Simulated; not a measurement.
# Tl4Pd2Sr2, a composed functional: a self-consistent calculation at fixed positions

Program: an electronic-structure code (development build), plane waves with its own PAW datasets. The cell is strained, with displaced atoms. It was generated, and needn't be a real material.

## Input

Lengths are in Å, energies in eV and positions fractional. Keys for the starting density, mixing and convergence are left out.

```yaml
crystal:
  lattice:
    - [4.53017, 0.000764, 0.078139]
    - [2.26415, -5.675795, 0.067427]
    - [-0.141609, 0.041979, -8.357633]
  atoms:
    - { symbol: Tl, position: [0.169281, 0.705244, 0.446648] }
    - { symbol: Tl, position: [0.844149, 0.304239, 0.946926] }
    - { symbol: Tl, position: [0.836771, 0.302988, 0.545288] }
    - { symbol: Tl, position: [0.141791, 0.716216, 0.04342] }
    - { symbol: Pd, position: [0.274901, 0.440752, 0.751467] }
    - { symbol: Pd, position: [0.713214, 0.552784, 0.248332] }
    - { symbol: Sr, position: [0.44379, 0.132363, 0.251622] }
    - { symbol: Sr, position: [0.554245, 0.865196, 0.743206] }
kpoints:
  mp_grid: { grid: [4, 3, 2], shift: [0.5, 0.5, 0.5] }
magnetization:
  spin_polarized: false
scf:
  occupations: { method: fermi_dirac, width: 0.0398 }
  lower_state_search: "off"
hamiltonian:
  pseudopotentials: { kind: paw }
  xc: { exchange: r2scan, correlation: pbe }
basis:
  ecutwfc: 500
```

## Result

- Free energy: -66910.5939 eV per cell, -8363.8242 eV per atom (its zero depends on the PAW datasets)
- Energy extrapolated to zero smearing: -66910.5800 eV per cell
- Valence electrons: 108
- k-points at the start of the run: 12
- Spin: not polarised

Electrons near each atom are the smooth valence density's integral over a sphere (radii in Å: Tl 1.40, Pd 1.40, Sr 1.40). The spheres may overlap, only waves up to 11 Å⁻¹ are summed, and the values aren't ionic charges.

| Atom | Electrons |
|---|---|
| Tl 1 | 11.32 |
| Tl 2 | 11.32 |
| Tl 3 | 11.33 |
| Tl 4 | 11.31 |
| Pd 5 | 17.27 |
| Pd 6 | 17.27 |
| Sr 7 | 8.00 |
| Sr 8 | 8.00 |

Long-wave Fourier components of the smooth valence density, as its integral over the cell times exp(-iG·r), in electrons:

| h k l | d, Å | Re | Im |
|---|---|---|---|
| 0 0 1 | 8.354 | -0.08 | 0.11 |
| 0 1 0 | 5.676 | -32.0 | 0.01 |
| 0 1 -1 | 4.717 | -11.5 | 0.73 |
| 0 1 1 | 4.673 | 11.6 | -0.06 |
| 1 0 0 | 4.207 | 2.86 | 0.03 |
| 1 1 0 | 4.205 | 8.09 | -1.20 |
| 0 0 2 | 4.177 | -11.2 | 1.23 |
| 1 1 -1 | 3.811 | 12.9 | 2.31 |
| 1 0 -1 | 3.800 | -12.5 | -0.68 |
| 1 0 1 | 3.716 | 15.9 | 1.26 |
| 1 1 1 | 3.704 | -14.2 | -1.12 |
| 0 1 -2 | 3.380 | 9.32 | 1.78 |
| 0 1 2 | 3.348 | 10.3 | -0.07 |
| 1 1 -2 | 3.017 | 26.9 | -1.28 |

This state isn't known to be the ground state.
